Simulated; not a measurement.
# BaNbF3, r2SCAN: a self-consistent calculation at fixed positions

Program: an electronic-structure code (development build), plane waves with its own PAW datasets. The cell is a known structure type with other elements put in, then strained and with its atoms displaced. It was generated, and needn't be a real material.

## Input

Lengths are in Å, energies in eV and positions fractional. Keys for the starting density, mixing and convergence are left out.

```yaml
crystal:
  lattice:
    - [4.238243, -0.057864, 0.083429]
    - [-0.057864, 4.191725, 0.007629]
    - [0.083429, 0.007629, 4.249922]
  atoms:
    - { symbol: Ba, position: [0.397796, 0.563731, 0.503874] }
    - { symbol: Nb, position: [0.029802, 0.026158, 0.97575] }
    - { symbol: F, position: [0.963881, 0.046787, 0.503832] }
    - { symbol: F, position: [0.529042, 0.987891, 0.017897] }
    - { symbol: F, position: [0.073418, 0.477678, 0.998633] }
kpoints:
  mp_grid: { grid: [4, 4, 4], shift: [0.5, 0.0, 0.0] }
magnetization:
  spin_polarized: false
scf:
  occupations: { method: fermi_dirac }
  lower_state_search: "off"
hamiltonian:
  pseudopotentials: { kind: paw }
  xc: r2scan
basis:
  ecutwfc: 500
```

## Result

- Free energy: -12959.0069 eV per cell, -2591.8014 eV per atom (its zero depends on the PAW datasets)
- Energy extrapolated to zero smearing: -12958.9313 eV per cell
- Valence electrons: 44
- k-points at the start of the run: 32
- Spin: not polarised

Electrons near each atom are the smooth valence density's integral over a sphere (radii in Å: Ba 1.40, Nb 1.40, F 0.96). The spheres may overlap, only waves up to 11 Å⁻¹ are summed, and the values aren't ionic charges.

| Atom | Electrons |
|---|---|
| Ba 1 | 7.51 |
| Nb 2 | 11.90 |
| F 3 | 6.80 |
| F 4 | 6.79 |
| F 5 | 6.86 |

Long-wave Fourier components of the smooth valence density, as its integral over the cell times exp(-iG·r), in electrons:

| h k l | d, Å | Re | Im |
|---|---|---|---|
| 0 0 1 | 4.247 | 9.62 | 1.08 |
| 1 0 0 | 4.235 | 10.0 | -5.39 |
| 0 1 0 | 4.191 | 9.96 | -1.47 |
| 1 0 1 | 3.060 | 4.33 | -0.10 |
| 1 -1 0 | 3.021 | 3.60 | 10.0 |
| 0 1 1 | 2.990 | 4.88 | -0.75 |
| 0 1 -1 | 2.977 | 4.36 | -1.65 |
| 1 0 -1 | 2.942 | 3.02 | -3.60 |
| 1 1 0 | 2.938 | 4.45 | 0.38 |
| 1 -1 1 | 2.491 | -8.55 | 1.00 |
| 1 1 1 | 2.452 | -10.8 | 1.41 |
| 1 -1 -1 | 2.433 | -8.62 | -1.80 |
| 1 1 -1 | 2.383 | -11.3 | -1.30 |
| 0 0 2 | 2.124 | 17.8 | 0.09 |

This state isn't known to be the ground state.
